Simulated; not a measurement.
# PbRb2Cl6, Hartree-Fock: a self-consistent calculation at fixed positions

Program: an electronic-structure code (development build), plane waves with its own PAW datasets. The cell is strained, with displaced atoms. It was generated, and needn't be a real material.

## Input

Lengths are in Å, energies in eV and positions fractional. Keys for the starting density, mixing and convergence are left out.

```yaml
crystal:
  lattice:
    - [-0.061775, 5.090986, 5.200328]
    - [4.839268, 0.066547, 5.072007]
    - [4.809203, 4.932599, 0.096612]
  atoms:
    - { symbol: Pb, position: [0.991758, 0.006534, 0.005729] }
    - { symbol: Rb, position: [0.259114, 0.244001, 0.249428] }
    - { symbol: Rb, position: [0.744568, 0.740399, 0.790682] }
    - { symbol: Cl, position: [0.76484, 0.251471, 0.245171] }
    - { symbol: Cl, position: [0.267791, 0.758907, 0.236579] }
    - { symbol: Cl, position: [0.272076, 0.745198, 0.720097] }
    - { symbol: Cl, position: [0.763527, 0.251831, 0.74879] }
    - { symbol: Cl, position: [0.224913, 0.239277, 0.782391] }
    - { symbol: Cl, position: [0.765538, 0.756592, 0.242386] }
kpoints:
  mp_grid: { grid: [2, 2, 2], shift: [0, 0, 0] }
magnetization:
  spin_polarized: false
scf:
  occupations: { method: fermi_dirac }
hamiltonian:
  pseudopotentials: { kind: paw }
  xc: hf
basis:
  ecutwfc: 420
```

## Result

The hybrid ran on the mesh above. Its free energy and density were then corrected to a 3×3×3 mesh, by adding the change that a PBE run showed between the two meshes.

- Free energy: -24627.3331 eV per cell, -2736.3703 eV per atom (its zero depends on the PAW datasets)
- Valence electrons: 74
- k-points at the start of the run: 8
- Spin: not polarised

Electrons near each atom are the smooth valence density's integral over a sphere (radii in Å: Pb 1.40, Rb 1.40, Cl 1.28). The spheres may overlap, only waves up to 11 Å⁻¹ are summed, and the values aren't ionic charges.

| Atom | Electrons |
|---|---|
| Pb 1 | 11.98 |
| Rb 2 | 7.45 |
| Rb 3 | 7.45 |
| Cl 4 | 6.34 |
| Cl 5 | 6.29 |
| Cl 6 | 6.26 |
| Cl 7 | 6.31 |
| Cl 8 | 6.34 |
| Cl 9 | 6.30 |

Long-wave Fourier components of the smooth valence density, as the integral over the cell of the density times exp(-iG·r), in electrons:

| h k l | d, Å | Re | Im |
|---|---|---|---|
| 1 0 0 | 5.872 | 11.7 | 0.54 |
| 1 1 1 | 5.773 | 10.0 | -0.22 |
| 0 1 0 | 5.679 | 11.6 | -0.39 |
| 0 0 1 | 5.631 | 13.8 | -0.74 |
| 1 1 0 | 5.084 | 8.86 | -3.50 |
| 1 0 1 | 4.974 | 8.76 | 1.92 |
| 0 1 1 | 4.854 | 8.64 | -1.71 |
| 2 1 1 | 3.637 | 10.1 | -0.09 |
| 1 0 -1 | 3.521 | 9.98 | 1.69 |
| 1 -1 0 | 3.507 | 9.64 | 2.01 |
| 1 2 1 | 3.501 | 9.64 | -1.90 |
| 0 1 -1 | 3.479 | 9.59 | 0.75 |
| 1 1 2 | 3.442 | 9.16 | -4.08 |
| 2 1 0 | 3.095 | 5.63 | 0.39 |

This state isn't known to be the ground state.
